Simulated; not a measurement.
# Hg2Ti4O8, PBE: a self-consistent calculation at fixed positions

Program: an electronic-structure code (development build), plane waves with its own PAW datasets. The cell is a known structure type with other elements put in, at an estimated volume. It was generated, and needn't be a real material.

## Input

Lengths are in Å, energies in eV and positions fractional. Keys for the starting density, mixing and convergence are left out.

```yaml
crystal:
  lattice:
    - [0.0, 4.43077623, 4.43077623]
    - [4.43077623, 0.0, 4.43077623]
    - [4.43077623, 4.43077623, 0.0]
  atoms:
    - { symbol: Hg, position: [0.375, 0.375, 0.375] }
    - { symbol: Hg, position: [0.625, 0.625, 0.625] }
    - { symbol: Ti, position: [0.0, 0.0, 0.0], spin: 1.0 }
    - { symbol: Ti, position: [0.5, 0.0, 0.0], spin: -1.0 }
    - { symbol: Ti, position: [0.0, 0.0, 0.5], spin: 1.0 }
    - { symbol: Ti, position: [0.0, 0.5, 0.0], spin: -1.0 }
    - { symbol: O, position: [0.22968, 0.22968, 0.22968] }
    - { symbol: O, position: [0.18904, 0.77032, 0.77032] }
    - { symbol: O, position: [0.22968, 0.22968, 0.81096] }
    - { symbol: O, position: [0.77032, 0.18904, 0.77032] }
    - { symbol: O, position: [0.81096, 0.22968, 0.22968] }
    - { symbol: O, position: [0.77032, 0.77032, 0.77032] }
    - { symbol: O, position: [0.22968, 0.81096, 0.22968] }
    - { symbol: O, position: [0.77032, 0.77032, 0.18904] }
kpoints:
  mp_grid: { grid: [4, 4, 4], shift: [0.0, 0.0, 0.0] }
magnetization:
  spin_polarized: true
scf:
  occupations: { method: fermi_dirac, width: 0.0176 }
hamiltonian:
  pseudopotentials: { kind: paw }
  xc: pbe
basis:
  ecutwfc: 420
```

## Result

- Free energy: -42174.8543 eV per cell, -3012.4896 eV per atom (its zero depends on the PAW datasets)
- Energy extrapolated to zero smearing: -42174.8510 eV per cell
- Valence electrons: 136
- k-points at the start of the run: 18
- Spin: collinear
- Total spin moment of the cell: about -1.5 μB

Electrons near each atom are the smooth valence density's integral over a sphere (radii in Å: Hg 1.40, Ti 1.40, O 0.95). The spheres may overlap, only waves up to 11 Å⁻¹ are summed, and the values aren't ionic charges. The spin moments are the program's own, from other spheres that don't overlap.

| Atom | Electrons | Spin moment, μB |
|---|---|---|
| Hg 1 | 18.62 | 0.00 |
| Hg 2 | 18.62 | 0.00 |
| Ti 3 | 11.44 | -0.26 |
| Ti 4 | 11.44 | -0.26 |
| Ti 5 | 11.44 | -0.26 |
| Ti 6 | 11.44 | -0.26 |
| O 7 | 5.72 | 0.00 |
| O 8 | 5.72 | 0.00 |
| O 9 | 5.72 | 0.00 |
| O 10 | 5.72 | 0.00 |
| O 11 | 5.72 | 0.00 |
| O 12 | 5.72 | 0.00 |
| O 13 | 5.72 | 0.00 |
| O 14 | 5.72 | 0.00 |

Long-wave Fourier components of the smooth valence density, as its integral over the cell times exp(-iG·r), in electrons:

| h k l | d, Å | Re | Im |
|---|---|---|---|
| 0 1 0 | 5.116 | 4.01 | 0.00 |
| 1 0 0 | 5.116 | 4.01 | 0.00 |
| 1 1 1 | 5.116 | -4.01 | 0.00 |
| 0 0 1 | 5.116 | 4.01 | 0.00 |
| 1 2 1 | 3.133 | -28.3 | 0.00 |
| 1 -1 0 | 3.133 | 28.3 | 0.00 |
| 2 1 1 | 3.133 | -28.3 | 0.00 |
| 0 1 -1 | 3.133 | 28.3 | 0.00 |
| 1 0 -1 | 3.133 | 28.3 | 0.00 |
| 1 1 2 | 3.133 | -28.3 | 0.00 |
| 0 1 2 | 2.672 | 26.7 | 0.00 |
| 0 2 1 | 2.672 | 26.7 | 0.00 |
| 1 0 2 | 2.672 | 26.7 | 0.00 |
| 1 1 -1 | 2.672 | -26.7 | 0.00 |

This state isn't known to be the ground state.
